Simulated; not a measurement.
# KOs2Cr, PBE: a self-consistent calculation at fixed positions

Program: an electronic-structure code (development build), plane waves with its own PAW datasets. The cell is a known structure type with other elements put in, at an estimated volume. It was generated, and needn't be a real material.

## Input

Lengths are in Å, energies in eV and positions fractional. Keys for the starting density, mixing and convergence are left out.

```yaml
crystal:
  lattice:
    - [3.292366, 0.0, 0.0]
    - [-1.646183, 2.851284, 0.0]
    - [-1.646183, 0.950428, 6.450181]
  atoms:
    - { symbol: K, position: [0.0, 0.0, 0.0] }
    - { symbol: Os, position: [0.2241, 0.7759, 0.6723] }
    - { symbol: Os, position: [0.7759, 0.2241, 0.3277] }
    - { symbol: Cr, position: [0.5, 0.5, 0.5] }
kpoints:
  mp_grid: { grid: [6, 6, 3], shift: [0.0, 0.0, 0.0] }
magnetization:
  spin_polarized: false
scf:
  occupations: { method: fermi_dirac }
  lower_state_search: "off"
hamiltonian:
  pseudopotentials: { kind: paw }
  xc: pbe
basis:
  ecutwfc: 420
```

## Result

- Free energy: -27676.1239 eV per cell, -6919.0310 eV per atom (its zero depends on the PAW datasets)
- Energy extrapolated to zero smearing: -27676.0526 eV per cell
- Valence electrons: 55
- k-points at the start of the run: 34
- Spin: not polarised

Electrons near each atom are the smooth valence density's integral over a sphere (radii in Å: K 1.40, Os 1.40, Cr 1.40). The spheres may overlap, only waves up to 11 Å⁻¹ are summed, and the values aren't ionic charges.

| Atom | Electrons |
|---|---|
| K 1 | 8.26 |
| Os 2 | 15.40 |
| Os 3 | 15.40 |
| Cr 4 | 15.85 |

Long-wave Fourier components of the smooth valence density, as its integral over the cell times exp(-iG·r), in electrons:

| h k l | d, Å | Re | Im |
|---|---|---|---|
| 0 0 1 | 6.450 | -18.2 | 0.00 |
| 0 0 2 | 3.225 | 4.35 | 0.00 |
| 0 1 0 | 2.821 | -1.58 | 0.00 |
| 1 0 0 | 2.821 | -1.58 | 0.00 |
| 1 -1 -1 | 2.821 | -1.58 | 0.00 |
| 1 0 -1 | 2.735 | -2.19 | 0.00 |
| 1 -1 0 | 2.735 | -2.19 | 0.00 |
| 0 1 1 | 2.735 | -2.19 | 0.00 |
| 1 0 1 | 2.456 | 23.5 | 0.00 |
| 1 -1 -2 | 2.456 | 23.5 | 0.00 |
| 0 1 -1 | 2.456 | 23.5 | 0.00 |
| 0 1 2 | 2.296 | 5.61 | 0.00 |
| 1 0 -2 | 2.296 | 5.61 | 0.00 |
| 1 -1 1 | 2.296 | 5.61 | 0.00 |

This state isn't known to be the ground state.
